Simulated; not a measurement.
# Se4Sb4I4, r2SCAN: a self-consistent calculation at fixed positions

Program: an electronic-structure code (development build), plane waves with its own PAW datasets. The cell is a known structure type with other elements put in, at an estimated volume, with no exact symmetry. It was generated, and needn't be a real material.

## Input

Lengths are in Å, energies in eV and positions fractional. Keys for the starting density, mixing and convergence are left out.

```yaml
crystal:
  lattice:
    - [8.74410087, -0.05993679, -0.17884589]
    - [-0.07126288, 10.47405188, -0.00855547]
    - [-0.08606463, -0.00346279, 4.27446959]
  atoms:
    - { symbol: Se, position: [0.855048, 0.059958, 0.26176] }
    - { symbol: Se, position: [0.16234, 0.963773, 0.799358] }
    - { symbol: Se, position: [0.357456, 0.451184, 0.193348] }
    - { symbol: Se, position: [0.676969, 0.55108, 0.732826] }
    - { symbol: Sb, position: [0.091697, 0.116093, 0.250466] }
    - { symbol: Sb, position: [0.917606, 0.871865, 0.713039] }
    - { symbol: Sb, position: [0.61826, 0.339853, 0.245633] }
    - { symbol: Sb, position: [0.359568, 0.619736, 0.769529] }
    - { symbol: I, position: [0.485256, 0.836675, 0.261398] }
    - { symbol: I, position: [0.472769, 0.151925, 0.73864] }
    - { symbol: I, position: [0.990043, 0.686294, 0.258847] }
    - { symbol: I, position: [0.990194, 0.302015, 0.71381] }
kpoints:
  mp_grid: { grid: [2, 2, 4], shift: [0.0, 0.5, 0.5] }
magnetization:
  spin_polarized: false
scf:
  occupations: { method: methfessel_paxton, width: 0.2177 }
  lower_state_search: "off"
hamiltonian:
  pseudopotentials: { kind: paw }
  xc: r2scan
basis:
  ecutwfc: 500
```

## Result

- Free energy: -78021.7338 eV per cell, -6501.8112 eV per atom (its zero depends on the PAW datasets)
- Energy extrapolated to zero smearing: -78021.7338 eV per cell
- Valence electrons: 192
- k-points at the start of the run: 8
- Spin: not polarised

Electrons near each atom are the smooth valence density's integral over a sphere (radii in Å: Se 1.40, Sb 1.40, I 1.40). The spheres may overlap, only waves up to 11 Å⁻¹ are summed, and the values aren't ionic charges.

| Atom | Electrons |
|---|---|
| Se 1 | 15.41 |
| Se 2 | 15.25 |
| Se 3 | 15.08 |
| Se 4 | 14.78 |
| Sb 5 | 13.34 |
| Sb 6 | 13.04 |
| Sb 7 | 12.80 |
| Sb 8 | 12.83 |
| I 9 | 15.04 |
| I 10 | 15.04 |
| I 11 | 15.09 |
| I 12 | 15.11 |

Long-wave Fourier components of the smooth valence density, as the integral over the cell of the density times exp(-iG·r), in electrons:

| h k l | d, Å | Re | Im |
|---|---|---|---|
| 0 1 0 | 10.473 | 8.73 | -3.28 |
| 1 0 0 | 8.738 | 5.80 | -3.35 |
| 1 -1 0 | 6.755 | 27.4 | -5.29 |
| 1 1 0 | 6.665 | 34.3 | -2.83 |
| 0 2 0 | 5.237 | 9.44 | -7.05 |
| 1 -2 0 | 4.519 | -1.67 | -1.46 |
| 1 2 0 | 4.465 | -7.70 | -10.5 |
| 2 0 0 | 4.369 | 39.6 | 12.5 |
| 0 0 1 | 4.272 | -0.24 | -0.56 |
| 2 -1 0 | 4.052 | 27.8 | 0.15 |
| 2 1 0 | 4.013 | -0.01 | -4.42 |
| 0 1 -1 | 3.958 | -0.45 | 2.04 |
| 0 1 1 | 3.953 | -4.77 | -1.39 |
| 1 0 -1 | 3.901 | -10.5 | -11.9 |

This state isn't known to be the ground state.
